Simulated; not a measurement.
# Cr2O2S4Nd2, r2SCAN: a self-consistent calculation at fixed positions

Program: an electronic-structure code (development build), plane waves with its own PAW datasets. The cell is a slab in vacuum. It was generated, and needn't be a real material.

## Input

Lengths are in Å, energies in eV and positions fractional. Keys for the starting density, mixing and convergence are left out.

```yaml
crystal:
  lattice:
    - [5.977681, 0.0, 0.0]
    - [1.094316, 8.627039, 0.0]
    - [0.0, 0.0, 15.060123]
  atoms:
    - { symbol: Cr, position: [0.023217, 0.500727, 0.031498] }
    - { symbol: Cr, position: [0.036803, 0.011319, 0.034898] }
    - { symbol: O, position: [0.475892, 0.233441, 0.183119] }
    - { symbol: O, position: [0.786704, 0.991645, 0.088282] }
    - { symbol: S, position: [0.997506, 0.304369, 0.121371] }
    - { symbol: S, position: [0.194254, 0.935242, 0.178364] }
    - { symbol: Nd, position: [0.499748, 0.24738, 0.034346] }
    - { symbol: Nd, position: [0.543007, 0.806772, 0.017049] }
    - { symbol: S, position: [0.358453, 0.560728, 0.11136] }
    - { symbol: S, position: [0.83744, 0.640379, 0.159417] }
kpoints:
  mp_grid: { grid: [3, 2, 1], shift: [0.5, 0.0, 0.0] }
magnetization:
  spin_polarized: false
scf:
  occupations: { method: fermi_dirac }
  lower_state_search: standard
hamiltonian:
  pseudopotentials: { kind: paw }
  xc: r2scan
basis:
  ecutwfc: 500
```

## Result

- Free energy: -26203.4615 eV per cell, -2620.3461 eV per atom (its zero depends on the PAW datasets)
- Energy extrapolated to zero smearing: -26202.9111 eV per cell
- Valence electrons: 92
- k-points at the start of the run: 4
- Spin: not polarised

Electrons near each atom are the smooth valence density's integral over a sphere (radii in Å: Cr 1.40, O 0.95, S 1.32, Nd 1.40). The spheres may overlap, only waves up to 11 Å⁻¹ are summed, and the values aren't ionic charges.

| Atom | Electrons |
|---|---|
| Cr 1 | 13.16 |
| Cr 2 | 13.58 |
| O 3 | 5.36 |
| O 4 | 5.61 |
| S 5 | 5.13 |
| S 6 | 4.95 |
| Nd 7 | 11.47 |
| Nd 8 | 11.40 |
| S 9 | 5.12 |
| S 10 | 5.02 |

Long-wave Fourier components of the smooth valence density, as its integral over the cell times exp(-iG·r), in electrons:

| h k l | d, Å | Re | Im |
|---|---|---|---|
| 0 0 1 | 15.060 | 74.9 | -36.9 |
| 0 1 0 | 8.627 | 5.60 | -4.01 |
| 0 0 2 | 7.530 | 40.3 | -47.2 |
| 0 1 1 | 7.486 | 1.07 | -3.89 |
| 0 1 -1 | 7.486 | 8.26 | -0.94 |
| 1 0 0 | 5.930 | 4.38 | -1.37 |
| 0 1 2 | 5.673 | -1.07 | -0.65 |
| 0 1 -2 | 5.673 | 7.81 | 2.15 |
| 1 0 1 | 5.518 | 3.38 | -1.77 |
| 1 0 -1 | 5.518 | 6.19 | 1.67 |
| 1 1 0 | 5.202 | -5.88 | 4.99 |
| 0 0 3 | 5.020 | 17.2 | -34.2 |
| 1 1 1 | 4.917 | -1.44 | 4.34 |
| 1 1 -1 | 4.917 | -9.06 | 2.79 |

This state isn't known to be the ground state.
